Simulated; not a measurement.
# Ce2Zn4Mg2, PBE: a self-consistent calculation at fixed positions

Program: an electronic-structure code (development build), plane waves with its own PAW datasets. The cell is strained, with displaced atoms. It was generated, and needn't be a real material.

## Input

Lengths are in Å, energies in eV and positions fractional. Keys for the starting density, mixing and convergence are left out.

```yaml
crystal:
  lattice:
    - [-3.546961, 7.047386, 3.642575]
    - [3.494132, 0.019605, 3.550536]
    - [3.584559, 3.577903, -0.070822]
  atoms:
    - { symbol: Ce, position: [0.017647, 0.004109, 0.97842], spin: 1.0 }
    - { symbol: Ce, position: [0.48336, 0.539954, 0.964029], spin: -1.0 }
    - { symbol: Zn, position: [0.156174, 0.389866, 0.229085] }
    - { symbol: Zn, position: [0.633248, 0.876769, 0.271615] }
    - { symbol: Zn, position: [0.359833, 0.134027, 0.793677] }
    - { symbol: Zn, position: [0.901199, 0.618485, 0.77209] }
    - { symbol: Mg, position: [0.272544, 0.725535, 0.469209] }
    - { symbol: Mg, position: [0.765869, 0.226377, 0.497525] }
kpoints:
  mp_grid: { grid: [2, 4, 4], shift: [0.0, 0.5, 0.5] }
magnetization:
  spin_polarized: true
scf:
  occupations: { method: fermi_dirac }
hamiltonian:
  pseudopotentials: { kind: paw }
  xc: pbe
basis:
  ecutwfc: 420
```

## Result

- Free energy: -30276.2841 eV per cell, -3784.5355 eV per atom (its zero depends on the PAW datasets)
- Energy extrapolated to zero smearing: -30276.0509 eV per cell
- Valence electrons: 92
- k-points at the start of the run: 16
- Spin: collinear
- Total spin moment of the cell: about 0.0 μB

Electrons near each atom are the smooth valence density's integral over a sphere (radii in Å: Ce 1.40, Zn 1.40, Mg 1.40). The spheres may overlap, only waves up to 11 Å⁻¹ are summed, and the values aren't ionic charges. The spin moments are the program's own, from other spheres that don't overlap.

| Atom | Electrons | Spin moment, μB |
|---|---|---|
| Ce 1 | 9.37 | 0.69 |
| Ce 2 | 9.37 | -0.68 |
| Zn 3 | 11.25 | 0.00 |
| Zn 4 | 11.14 | -0.01 |
| Zn 5 | 11.28 | 0.00 |
| Zn 6 | 11.15 | 0.01 |
| Mg 7 | 8.93 | 0.00 |
| Mg 8 | 8.82 | 0.00 |

Long-wave Fourier components of the smooth valence density, as its integral over the cell times exp(-iG·r), in electrons:

| h k l | d, Å | Re | Im |
|---|---|---|---|
| 1 0 0 | 8.260 | 0.32 | -5.37 |
| 1 0 1 | 4.325 | 1.11 | -2.53 |
| 0 1 0 | 4.300 | -1.06 | 1.56 |
| 0 1 1 | 4.269 | 1.28 | -1.80 |
| 0 0 1 | 4.200 | 1.84 | 0.61 |
| 2 0 0 | 4.130 | -5.52 | 3.91 |
| 1 1 1 | 4.091 | -3.50 | -1.30 |
| 1 -1 0 | 4.060 | -1.38 | 6.41 |
| 1 1 0 | 3.607 | -9.47 | 2.81 |
| 1 -1 -1 | 3.551 | -10.1 | -8.03 |
| 2 0 1 | 3.545 | -9.08 | 9.41 |
| 1 0 -1 | 3.348 | 1.72 | -6.83 |
| 2 1 1 | 3.263 | -2.47 | -3.61 |
| 2 -1 0 | 3.219 | -1.95 | -8.54 |

This state isn't known to be the ground state. An open f shell has many self-consistent states, and a run often ends in a higher one.
